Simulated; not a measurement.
# Cu2Sc2O4, r2SCAN: a self-consistent calculation at fixed positions

Program: an electronic-structure code (development build), plane waves with its own PAW datasets. The cell matches entry 4000166 of the Crystallography Open Database, at 0.973 times its volume per atom.

## Input

Lengths are in Å, energies in eV and positions fractional. Keys for the starting density, mixing and convergence are left out.

```yaml
crystal:
  lattice:
    - [3.20587014, 0.0, 0.0]
    - [-1.60293507, 2.77636657, 0.0]
    - [0.0, 0.0, 11.31769158]
  atoms:
    - { symbol: Cu, position: [0.3333, 0.6667, 0.25] }
    - { symbol: Cu, position: [0.6666, 0.3333, 0.75] }
    - { symbol: Sc, position: [0.0, 0.0, 0.0] }
    - { symbol: Sc, position: [0.0, 0.0, 0.5] }
    - { symbol: O, position: [0.3333, 0.6667, 0.08984] }
    - { symbol: O, position: [0.6666, 0.3333, 0.58984] }
    - { symbol: O, position: [0.3333, 0.6667, 0.41016] }
    - { symbol: O, position: [0.6667, 0.3334, 0.91016] }
kpoints:
  mp_grid: { grid: [6, 6, 2], shift: [0.0, 0.0, 0.5] }
magnetization:
  spin_polarized: false
scf:
  occupations: { method: cold, width: 0.092 }
hamiltonian:
  pseudopotentials: { kind: paw }
  xc: r2scan
basis:
  ecutwfc: 500
```

## Result

- Free energy: -19828.3586 eV per cell, -2478.5448 eV per atom (its zero depends on the PAW datasets)
- Energy extrapolated to zero smearing: -19828.3586 eV per cell
- Valence electrons: 84
- k-points at the start of the run: 36
- Spin: not polarised

Electrons near each atom are the smooth valence density's integral over a sphere (radii in Å: Cu 1.40, Sc 1.40, O 0.95). The spheres may overlap, only waves up to 11 Å⁻¹ are summed, and the values aren't ionic charges.

| Atom | Electrons |
|---|---|
| Cu 1 | 19.11 |
| Cu 2 | 19.11 |
| Sc 3 | 9.97 |
| Sc 4 | 9.97 |
| O 5 | 5.83 |
| O 6 | 5.83 |
| O 7 | 5.83 |
| O 8 | 5.83 |

Long-wave Fourier components of the smooth valence density, as its integral over the cell times exp(-iG·r), in electrons:

| h k l | d, Å | Re | Im |
|---|---|---|---|
| 0 0 2 | 5.659 | -7.24 | 0.00 |
| 0 0 4 | 2.829 | 29.4 | 0.00 |
| 0 1 0 | 2.776 | -10.9 | 0.00 |
| 1 0 0 | 2.776 | -10.9 | -0.01 |
| 1 -1 0 | 2.776 | -10.9 | -0.01 |
| 0 1 1 | 2.696 | 31.7 | 0.00 |
| 0 1 -1 | 2.696 | -31.7 | 0.00 |
| 1 0 1 | 2.696 | -31.7 | -0.01 |
| 1 0 -1 | 2.696 | 31.7 | 0.01 |
| 1 -1 1 | 2.696 | 31.7 | 0.01 |
| 1 -1 -1 | 2.696 | -31.7 | -0.01 |
| 0 1 2 | 2.493 | 20.4 | 0.00 |
| 0 1 -2 | 2.493 | 20.4 | 0.00 |
| 1 0 2 | 2.493 | 20.4 | 0.01 |

This state isn't known to be the ground state.
